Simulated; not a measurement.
# Se4Cu2Al2, a composed functional: a self-consistent calculation at fixed positions

Program: an electronic-structure code (development build), plane waves with its own PAW datasets. The cell is strained, with displaced atoms. It was generated, and needn't be a real material.

## Input

Lengths are in Å, energies in eV and positions fractional. Keys for the starting density, mixing and convergence are left out.

```yaml
crystal:
  lattice:
    - [-0.005874, 5.624261, -0.019805]
    - [5.583324, -0.005874, -0.01041]
    - [2.798846, 2.828449, -5.428935]
  atoms:
    - { symbol: Se, position: [0.340981, 0.366093, 0.791254] }
    - { symbol: Se, position: [0.636131, 0.158659, 0.25701] }
    - { symbol: Se, position: [0.924107, 0.919025, 0.744108] }
    - { symbol: Se, position: [0.163573, 0.63537, 0.258562] }
    - { symbol: Cu, position: [0.014667, 0.962338, 0.99445] }
    - { symbol: Cu, position: [0.794612, 0.258091, 0.542861] }
    - { symbol: Al, position: [0.472899, 0.466141, 0.019959] }
    - { symbol: Al, position: [0.209891, 0.769795, 0.530985] }
kpoints:
  mp_grid: { grid: [2, 2, 2], shift: [0, 0, 0] }
magnetization:
  spin_polarized: false
scf:
  occupations: { method: gaussian, width: 0.2111 }
hamiltonian:
  pseudopotentials: { kind: paw }
  xc:
    exchange: hjs_pbesol
    correlation: pbesol
    exx: { coeff: 0.158, omega: 0.184 }
basis:
  ecutwfc: 420
```

## Result

The hybrid ran on the mesh above. Its free energy and density were then corrected to a 4×4×4 mesh, by adding the change that a PBEsol run showed between the two meshes.

- Free energy: -35979.8746 eV per cell, -4497.4843 eV per atom (its zero depends on the PAW datasets)
- Valence electrons: 108
- k-points at the start of the run: 8
- Spin: not polarised

Electrons near each atom are the smooth valence density's integral over a sphere (radii in Å: Se 1.40, Cu 1.40, Al 1.40). The spheres may overlap, only waves up to 11 Å⁻¹ are summed, and the values aren't ionic charges.

| Atom | Electrons |
|---|---|
| Se 1 | 15.27 |
| Se 2 | 15.13 |
| Se 3 | 15.72 |
| Se 4 | 15.31 |
| Cu 5 | 18.96 |
| Cu 6 | 18.70 |
| Al 7 | 2.37 |
| Al 8 | 2.46 |

Long-wave Fourier components of the smooth valence density, as the integral over the cell of the density times exp(-iG·r), in electrons:

| h k l | d, Å | Re | Im |
|---|---|---|---|
| 0 0 1 | 5.414 | 2.34 | 4.85 |
| 1 0 1 | 5.005 | 7.68 | -10.1 |
| 1 0 0 | 4.977 | 23.4 | 6.48 |
| 0 1 1 | 4.970 | 19.1 | 21.0 |
| 0 1 0 | 4.955 | 15.7 | -16.6 |
| 1 -1 0 | 3.966 | -0.21 | 0.01 |
| 1 1 1 | 3.958 | 2.88 | 10.4 |
| 1 1 2 | 3.207 | 8.37 | -50.4 |
| 1 -1 1 | 3.203 | 31.2 | 33.5 |
| 1 -1 -1 | 3.196 | 34.5 | -48.5 |
| 1 1 0 | 3.184 | 39.9 | 39.7 |
| 1 0 2 | 3.047 | 27.3 | 9.70 |
| 0 1 2 | 3.036 | 8.10 | -9.34 |
| 1 0 -1 | 3.028 | 9.07 | -24.3 |

This state isn't known to be the ground state.
